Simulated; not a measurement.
# AuOK3, BLYP: a self-consistent calculation at fixed positions

Program: an electronic-structure code (development build), plane waves with its own PAW datasets. The cell matches entry 1510209 of the Crystallography Open Database, at 1.031 times its volume per atom.

## Input

Lengths are in Å, energies in eV and positions fractional. Keys for the starting density, mixing and convergence are left out.

```yaml
crystal:
  lattice:
    - [5.293312, 0.0, 0.0]
    - [0.0, 5.293312, 0.0]
    - [0.0, 0.0, 5.293312]
  atoms:
    - { symbol: Au, position: [0.0, 0.0, 0.0] }
    - { symbol: O, position: [0.5, 0.5, 0.5] }
    - { symbol: K, position: [0.5, 0.5, 0.0] }
    - { symbol: K, position: [0.0, 0.5, 0.5] }
    - { symbol: K, position: [0.5, 0.0, 0.5] }
kpoints:
  mp_grid: { grid: [4, 4, 4], shift: [0.5, 0.5, 0.5] }
magnetization:
  spin_polarized: false
scf:
  occupations: { method: gaussian, width: 0.1776 }
  lower_state_search: "off"
hamiltonian:
  pseudopotentials: { kind: paw }
  xc: blyp
basis:
  ecutwfc: 420
```

## Result

- Free energy: -18378.2240 eV per cell, -3675.6448 eV per atom (its zero depends on the PAW datasets)
- Energy extrapolated to zero smearing: -18378.2240 eV per cell
- Valence electrons: 52
- k-points at the start of the run: 4
- Spin: not polarised

Electrons near each atom are the smooth valence density's integral over a sphere (radii in Å: Au 1.40, O 0.95, K 1.40). The spheres may overlap, only waves up to 11 Å⁻¹ are summed, and the values aren't ionic charges.

| Atom | Electrons |
|---|---|
| Au 1 | 17.76 |
| O 2 | 5.54 |
| K 3 | 7.87 |
| K 4 | 7.87 |
| K 5 | 7.87 |

Long-wave Fourier components of the smooth valence density, as its integral over the cell times exp(-iG·r), in electrons:

| h k l | d, Å | Re | Im |
|---|---|---|---|
| 0 0 1 | 5.293 | 3.15 | 0.00 |
| 0 1 0 | 5.293 | 3.15 | 0.00 |
| 1 0 0 | 5.293 | 3.15 | 0.00 |
| 0 1 1 | 3.743 | 13.3 | 0.00 |
| 0 1 -1 | 3.743 | 13.3 | 0.00 |
| 1 0 1 | 3.743 | 13.3 | 0.00 |
| 1 0 -1 | 3.743 | 13.3 | 0.00 |
| 1 1 0 | 3.743 | 13.3 | 0.00 |
| 1 -1 0 | 3.743 | 13.3 | 0.00 |
| 1 1 1 | 3.056 | 22.8 | 0.00 |
| 1 1 -1 | 3.056 | 22.8 | 0.00 |
| 1 -1 1 | 3.056 | 22.8 | 0.00 |
| 1 -1 -1 | 3.056 | 22.8 | 0.00 |
| 0 0 2 | 2.647 | 27.9 | 0.00 |

This state isn't known to be the ground state.
